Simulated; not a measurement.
# VF6Rb2K, PBE +U: a self-consistent calculation at fixed positions

Program: an electronic-structure code (development build), plane waves with its own PAW datasets. The cell is a known structure type with other elements put in, at an estimated volume. It was generated, and needn't be a real material.

## Input

Lengths are in Å, energies in eV and positions fractional. Keys for the starting density, mixing and convergence are left out.

```yaml
crystal:
  lattice:
    - [0.0, 4.446713, 4.446713]
    - [4.446713, 0.0, 4.446713]
    - [4.446713, 4.446713, 0.0]
  atoms:
    - { symbol: V, position: [0.0, 0.0, 0.0] }
    - { symbol: F, position: [0.7843, 0.2157, 0.2157] }
    - { symbol: F, position: [0.2157, 0.7843, 0.2157] }
    - { symbol: F, position: [0.2157, 0.7843, 0.7843] }
    - { symbol: F, position: [0.7843, 0.2157, 0.7843] }
    - { symbol: F, position: [0.2157, 0.2157, 0.7843] }
    - { symbol: F, position: [0.7843, 0.7843, 0.2157] }
    - { symbol: Rb, position: [0.25, 0.25, 0.25] }
    - { symbol: Rb, position: [0.75, 0.75, 0.75] }
    - { symbol: K, position: [0.5, 0.5, 0.5] }
kpoints:
  mp_grid: { grid: [4, 4, 4], shift: [0.0, 0.0, 0.0] }
magnetization:
  spin_polarized: true
scf:
  occupations: { method: fermi_dirac }
hamiltonian:
  pseudopotentials: { kind: paw }
  xc: pbe
  hubbard:
    projectors: atomic
    sites: [{ species: V, l: d, u_eff: 3.69 }]
    double_counting: amf
basis:
  ecutwfc: 420
```

## Result

- Free energy: -15848.3212 eV per cell, -1584.8321 eV per atom (its zero depends on the PAW datasets)
- Energy extrapolated to zero smearing: -15848.3212 eV per cell
- Valence electrons: 82
- k-points at the start of the run: 36 (the crystal's symmetry wasn't imposed)
- Spin: collinear
- Total spin moment of the cell: about 2.0 μB

Electrons near each atom are the smooth valence density's integral over a sphere (radii in Å: V 1.40, F 0.96, Rb 1.40, K 1.40). The spheres may overlap, only waves up to 11 Å⁻¹ are summed, and the values aren't ionic charges. The spin moments are the program's own, from other spheres that don't overlap.

| Atom | Electrons | Spin moment, μB |
|---|---|---|
| V 1 | 13.20 | 1.40 |
| F 2 | 6.73 | 0.03 |
| F 3 | 6.73 | 0.03 |
| F 4 | 6.73 | 0.03 |
| F 5 | 6.73 | 0.03 |
| F 6 | 6.73 | 0.03 |
| F 7 | 6.73 | 0.03 |
| Rb 8 | 7.44 | 0.00 |
| Rb 9 | 7.44 | 0.00 |
| K 10 | 7.93 | 0.00 |

Eigenvalues of the Hubbard occupation matrices (spin up; spin down):

- V 1 3d: 0.16 0.33 0.33 0.99 0.99; 0.16 0.16 0.19 0.36 0.36

Long-wave Fourier components of the smooth valence density, as its integral over the cell times exp(-iG·r), in electrons:

| h k l | d, Å | Re | Im |
|---|---|---|---|
| 0 0 1 | 5.135 | 12.0 | 0.00 |
| 0 1 0 | 5.135 | 12.0 | 0.00 |
| 1 0 0 | 5.135 | 12.0 | 0.00 |
| 1 1 1 | 5.135 | 12.0 | 0.00 |
| 0 1 1 | 4.447 | 18.6 | 0.00 |
| 1 0 1 | 4.447 | 18.6 | 0.00 |
| 1 1 0 | 4.447 | 18.6 | 0.00 |
| 0 1 -1 | 3.144 | 13.3 | 0.00 |
| 1 0 -1 | 3.144 | 13.3 | 0.00 |
| 1 1 2 | 3.144 | 13.4 | 0.00 |
| 1 2 1 | 3.144 | 13.4 | 0.00 |
| 1 -1 0 | 3.144 | 13.3 | 0.00 |
| 2 1 1 | 3.144 | 13.4 | 0.00 |
| 0 1 2 | 2.682 | 1.21 | 0.00 |

A later search on this cell and these settings reached a state 2.1 meV per atom lower, so the state above isn't the ground state.
